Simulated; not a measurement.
# Pb2Pd4Pr4, PBE: a self-consistent calculation at fixed positions

Program: an electronic-structure code (development build), plane waves with its own PAW datasets. The cell matches entry 1532872 of the Crystallography Open Database, at 1.003 times its volume per atom.

## Input

Lengths are in Å, energies in eV and positions fractional. Keys for the starting density, mixing and convergence are left out.

```yaml
crystal:
  lattice:
    - [7.886196, 0.0, 0.0]
    - [0.0, 7.886196, 0.0]
    - [0.0, 0.0, 3.840435]
  atoms:
    - { symbol: Pb, position: [0.0, 0.0, 0.0] }
    - { symbol: Pb, position: [0.5, 0.5, 0.0] }
    - { symbol: Pd, position: [0.377, 0.877, 0.0] }
    - { symbol: Pd, position: [0.123, 0.377, 0.0] }
    - { symbol: Pd, position: [0.623, 0.123, 0.0] }
    - { symbol: Pd, position: [0.877, 0.623, 0.0] }
    - { symbol: Pr, position: [0.1763, 0.6763, 0.5] }
    - { symbol: Pr, position: [0.3237, 0.1763, 0.5] }
    - { symbol: Pr, position: [0.8237, 0.3237, 0.5] }
    - { symbol: Pr, position: [0.6763, 0.8237, 0.5] }
kpoints:
  mp_grid: { grid: [3, 3, 5], shift: [0.0, 0.0, 0.0] }
magnetization:
  spin_polarized: false
scf:
  occupations: { method: fermi_dirac }
  lower_state_search: "off"
hamiltonian:
  pseudopotentials: { kind: paw }
  xc: pbe
basis:
  ecutwfc: 420
```

## Result

- Free energy: -79448.1707 eV per cell, -7944.8171 eV per atom (its zero depends on the PAW datasets)
- Energy extrapolated to zero smearing: -79447.3063 eV per cell
- Valence electrons: 152
- k-points at the start of the run: 9
- Spin: not polarised

Electrons near each atom are the smooth valence density's integral over a sphere (radii in Å: Pb 1.40, Pd 1.40, Pr 1.40). The spheres may overlap, only waves up to 11 Å⁻¹ are summed, and the values aren't ionic charges.

| Atom | Electrons |
|---|---|
| Pb 1 | 12.09 |
| Pb 2 | 12.09 |
| Pd 3 | 17.34 |
| Pd 4 | 17.34 |
| Pd 5 | 17.34 |
| Pd 6 | 17.34 |
| Pr 7 | 10.44 |
| Pr 8 | 10.44 |
| Pr 9 | 10.44 |
| Pr 10 | 10.44 |

Long-wave Fourier components of the smooth valence density, as its integral over the cell times exp(-iG·r), in electrons:

| h k l | d, Å | Re | Im |
|---|---|---|---|
| 1 1 0 | 5.576 | -17.3 | 0.00 |
| 1 -1 0 | 5.576 | -17.3 | 0.00 |
| 0 2 0 | 3.943 | 1.97 | 0.00 |
| 2 0 0 | 3.943 | 1.97 | 0.00 |
| 0 0 1 | 3.840 | 43.6 | 0.00 |
| 1 2 0 | 3.527 | 16.9 | 0.00 |
| 1 -2 0 | 3.527 | -16.9 | 0.00 |
| 2 1 0 | 3.527 | -16.9 | 0.00 |
| 2 -1 0 | 3.527 | 16.9 | 0.00 |
| 1 1 1 | 3.163 | -4.29 | 0.00 |
| 1 1 -1 | 3.163 | -4.29 | 0.00 |
| 1 -1 1 | 3.163 | -4.29 | 0.00 |
| 1 -1 -1 | 3.163 | -4.29 | 0.00 |
| 2 2 0 | 2.788 | 21.1 | 0.00 |

This state isn't known to be the ground state.
